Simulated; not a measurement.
# I2O4Sr2Bi2, a composed functional: a self-consistent calculation at fixed positions

Program: an electronic-structure code (development build), plane waves with its own PAW datasets. The cell is a slab in vacuum. It was generated, and needn't be a real material.

## Input

Lengths are in Å, energies in eV and positions fractional. Keys for the starting density, mixing and convergence are left out.

```yaml
crystal:
  lattice:
    - [5.763094, 0.0, 0.0]
    - [3.054965, 6.698785, 0.0]
    - [0.0, 0.0, 21.21319278]
  atoms:
    - { symbol: I, position: [0.75158, 0.495108, 0.40160557] }
    - { symbol: I, position: [0.278274, 0.463751, 0.53179618] }
    - { symbol: O, position: [0.220206, 0.017034, 0.46819973] }
    - { symbol: O, position: [0.739387, 0.994374, 0.59930596] }
    - { symbol: O, position: [0.780916, 0.99697, 0.46260244] }
    - { symbol: O, position: [0.303025, 0.997004, 0.5955467] }
    - { symbol: Sr, position: [0.386133, 0.185949, 0.41640942] }
    - { symbol: Sr, position: [0.594988, 0.828138, 0.53993714] }
    - { symbol: Bi, position: [0.064862, 0.860102, 0.40069404] }
    - { symbol: Bi, position: [0.895221, 0.117688, 0.5359195] }
kpoints:
  mp_grid: { grid: [4, 3, 1], shift: [0.5, 0.0, 0.0] }
magnetization:
  spin_polarized: false
scf:
  occupations: { method: methfessel_paxton, width: 0.1878 }
  lower_state_search: "off"
hamiltonian:
  pseudopotentials: { kind: paw }
  xc:
    exchange: { pbe: { weight: 1.0, kappa: 1.001, mu: 0.2679 } }
    correlation: { pbe: { weight: 1.0, beta: 0.0613 } }
efield:
  axis: 3
  dipole_correction: true
  amplitude: 0.2
basis:
  ecutwfc: 420
```

## Result

- Free energy: -49553.9326 eV per cell, -4955.3933 eV per atom (its zero depends on the PAW datasets)
- Energy extrapolated to zero smearing: -49553.9244 eV per cell
- Valence electrons: 108
- k-points at the start of the run: 6
- Spin: not polarised

Electrons near each atom are the smooth valence density's integral over a sphere (radii in Å: I 1.40, O 0.95, Sr 1.40, Bi 1.40). The spheres may overlap, only waves up to 11 Å⁻¹ are summed, and the values aren't ionic charges.

| Atom | Electrons |
|---|---|
| I 1 | 15.11 |
| I 2 | 15.11 |
| O 3 | 5.71 |
| O 4 | 5.59 |
| O 5 | 5.84 |
| O 6 | 5.48 |
| Sr 7 | 8.23 |
| Sr 8 | 8.51 |
| Bi 9 | 12.86 |
| Bi 10 | 13.00 |

Long-wave Fourier components of the smooth valence density, as its integral over the cell times exp(-iG·r), in electrons:

| h k l | d, Å | Re | Im |
|---|---|---|---|
| 0 0 1 | 21.213 | -95.8 | -9.77 |
| 0 0 2 | 10.607 | 64.5 | 13.5 |
| 0 0 3 | 7.071 | -26.7 | -8.93 |
| 0 1 0 | 6.699 | 17.7 | -3.11 |
| 0 1 1 | 6.388 | -13.7 | 10.7 |
| 0 1 -1 | 6.388 | -18.3 | -3.10 |
| 0 1 2 | 5.664 | 7.83 | -15.6 |
| 0 1 -2 | 5.664 | 14.8 | 4.63 |
| 1 1 0 | 5.343 | 7.72 | 4.17 |
| 0 0 4 | 5.303 | -4.42 | -1.76 |
| 1 0 0 | 5.244 | 5.97 | 2.34 |
| 1 1 1 | 5.181 | -12.2 | -8.89 |
| 1 1 -1 | 5.181 | -1.31 | -1.20 |
| 1 0 1 | 5.090 | -1.61 | -6.26 |

This state isn't known to be the ground state.
